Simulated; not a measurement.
# Cl9Mn3Cs3, r2SCAN: a self-consistent calculation at fixed positions

Program: an electronic-structure code (development build), plane waves with its own PAW datasets. The cell is strained, with displaced atoms. It was generated, and needn't be a real material.

## Input

Lengths are in Å, energies in eV and positions fractional. Keys for the starting density, mixing and convergence are left out.

```yaml
crystal:
  lattice:
    - [3.754581, 6.309857, -0.130483]
    - [-3.644367, 6.246225, -0.102937]
    - [-0.071349, -4.354695, 9.004999]
  atoms:
    - { symbol: Cl, position: [0.014154, 0.998987, 0.502906] }
    - { symbol: Cl, position: [0.486551, 0.014921, 0.509882] }
    - { symbol: Cl, position: [0.007271, 0.467632, 0.497225] }
    - { symbol: Cl, position: [0.242287, 0.211156, 0.166452] }
    - { symbol: Cl, position: [0.74755, 0.192589, 0.162598] }
    - { symbol: Cl, position: [0.218518, 0.720443, 0.16943] }
    - { symbol: Mn, position: [0.126328, 0.112075, 0.353873] }
    - { symbol: Mn, position: [0.99542, 0.00484, 0.008393] }
    - { symbol: Cs, position: [0.730495, 0.712178, 0.156698] }
    - { symbol: Cl, position: [0.785013, 0.77949, 0.820367] }
    - { symbol: Cl, position: [0.262849, 0.793366, 0.836093] }
    - { symbol: Cl, position: [0.788152, 0.250771, 0.831446] }
    - { symbol: Cs, position: [0.494791, 0.496609, 0.481929] }
    - { symbol: Mn, position: [0.87428, 0.887937, 0.653622] }
    - { symbol: Cs, position: [0.276736, 0.284723, 0.846089] }
kpoints:
  mp_grid: { grid: [3, 3, 2], shift: [0.5, 0.0, 0.0] }
magnetization:
  spin_polarized: false
scf:
  occupations: { method: fermi_dirac }
  lower_state_search: "off"
hamiltonian:
  pseudopotentials: { kind: paw }
  xc: r2scan
basis:
  ecutwfc: 500
```

## Result

- Free energy: -38539.3476 eV per cell, -2569.2898 eV per atom (its zero depends on the PAW datasets)
- Energy extrapolated to zero smearing: -38539.0995 eV per cell
- Valence electrons: 135
- k-points at the start of the run: 10
- Spin: not polarised

Electrons near each atom are the smooth valence density's integral over a sphere (radii in Å: Cl 1.28, Mn 1.40, Cs 1.40). The spheres may overlap, only waves up to 11 Å⁻¹ are summed, and the values aren't ionic charges.

| Atom | Electrons |
|---|---|
| Cl 1 | 6.23 |
| Cl 2 | 6.25 |
| Cl 3 | 6.25 |
| Cl 4 | 6.20 |
| Cl 5 | 6.23 |
| Cl 6 | 6.20 |
| Mn 7 | 14.08 |
| Mn 8 | 14.05 |
| Cs 9 | 6.68 |
| Cl 10 | 6.22 |
| Cl 11 | 6.20 |
| Cl 12 | 6.22 |
| Cs 13 | 6.68 |
| Mn 14 | 13.94 |
| Cs 15 | 6.68 |

Long-wave Fourier components of the smooth valence density, as its integral over the cell times exp(-iG·r), in electrons:

| h k l | d, Å | Re | Im |
|---|---|---|---|
| 0 0 1 | 8.922 | -1.90 | -0.62 |
| 1 0 0 | 6.208 | 33.4 | -1.42 |
| 1 1 -1 | 6.160 | 33.1 | 3.42 |
| 0 1 0 | 6.138 | 35.5 | -2.19 |
| 1 0 -1 | 5.847 | 18.3 | 1.23 |
| 0 1 -1 | 5.747 | 15.7 | -0.01 |
| 1 1 0 | 5.601 | 14.9 | 0.62 |
| 1 1 -2 | 4.665 | -11.6 | -4.08 |
| 1 0 1 | 4.576 | -11.8 | 1.96 |
| 0 1 1 | 4.568 | -10.7 | 2.19 |
| 0 0 2 | 4.461 | 5.24 | -0.82 |
| 1 0 -2 | 4.164 | -11.9 | -1.04 |
| 0 1 -2 | 4.112 | -10.3 | -0.66 |
| 1 1 1 | 3.999 | -8.36 | 0.98 |

This state isn't known to be the ground state.
